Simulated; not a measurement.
# Rh6Hf2, PBE: a self-consistent calculation at fixed positions

Program: an electronic-structure code (development build), plane waves with its own PAW datasets. The cell is strained, with displaced atoms. It was generated, and needn't be a real material.

## Input

Lengths are in Å, energies in eV and positions fractional. Keys for the starting density, mixing and convergence are left out.

```yaml
crystal:
  lattice:
    - [7.721397, 0.057352, -0.028465]
    - [0.028676, 3.791664, -0.04063]
    - [-0.014233, -0.04063, 3.878754]
  atoms:
    - { symbol: Rh, position: [0.997902, 0.457614, 0.487133] }
    - { symbol: Rh, position: [0.499677, 0.517616, 0.497482] }
    - { symbol: Rh, position: [0.252912, 0.007789, 0.487232] }
    - { symbol: Rh, position: [0.731981, 0.004499, 0.49636] }
    - { symbol: Rh, position: [0.238779, 0.507424, 0.012875] }
    - { symbol: Rh, position: [0.752544, 0.500791, 0.984641] }
    - { symbol: Hf, position: [0.997835, 0.996665, 0.005948] }
    - { symbol: Hf, position: [0.527742, 0.03619, 0.031142] }
kpoints:
  mp_grid: { grid: [3, 5, 5], shift: [0.0, 0.0, 0.0] }
magnetization:
  spin_polarized: false
scf:
  occupations: { method: fermi_dirac }
  lower_state_search: "off"
hamiltonian:
  pseudopotentials: { kind: paw }
  xc: pbe
basis:
  ecutwfc: 420
```

## Result

- Free energy: -69864.1782 eV per cell, -8733.0223 eV per atom (its zero depends on the PAW datasets)
- Energy extrapolated to zero smearing: -69864.0631 eV per cell
- Valence electrons: 154
- k-points at the start of the run: 38
- Spin: not polarised

Electrons near each atom are the smooth valence density's integral over a sphere (radii in Å: Rh 1.40, Hf 1.40). The spheres may overlap, only waves up to 11 Å⁻¹ are summed, and the values aren't ionic charges.

| Atom | Electrons |
|---|---|
| Rh 1 | 16.62 |
| Rh 2 | 16.64 |
| Rh 3 | 16.52 |
| Rh 4 | 16.78 |
| Rh 5 | 16.53 |
| Rh 6 | 16.73 |
| Hf 7 | 24.43 |
| Hf 8 | 24.59 |

Long-wave Fourier components of the smooth valence density, as its integral over the cell times exp(-iG·r), in electrons:

| h k l | d, Å | Re | Im |
|---|---|---|---|
| 1 0 0 | 7.721 | -0.35 | 4.64 |
| 0 0 1 | 3.878 | 14.2 | -7.05 |
| 2 0 0 | 3.860 | 13.9 | -9.76 |
| 0 1 0 | 3.791 | 14.5 | -6.35 |
| 1 0 -1 | 3.475 | 5.40 | 1.26 |
| 1 0 1 | 3.456 | 1.13 | 5.56 |
| 1 1 0 | 3.423 | -0.46 | 3.45 |
| 1 -1 0 | 3.383 | -2.51 | 2.96 |
| 2 0 -1 | 2.746 | 12.8 | -0.84 |
| 0 1 -1 | 2.740 | 12.8 | 3.47 |
| 2 0 1 | 2.726 | 10.3 | -8.26 |
| 2 1 0 | 2.725 | 10.9 | -10.5 |
| 2 -1 0 | 2.685 | 13.2 | -1.67 |
| 0 1 1 | 2.683 | 10.9 | -4.42 |

This state isn't known to be the ground state.
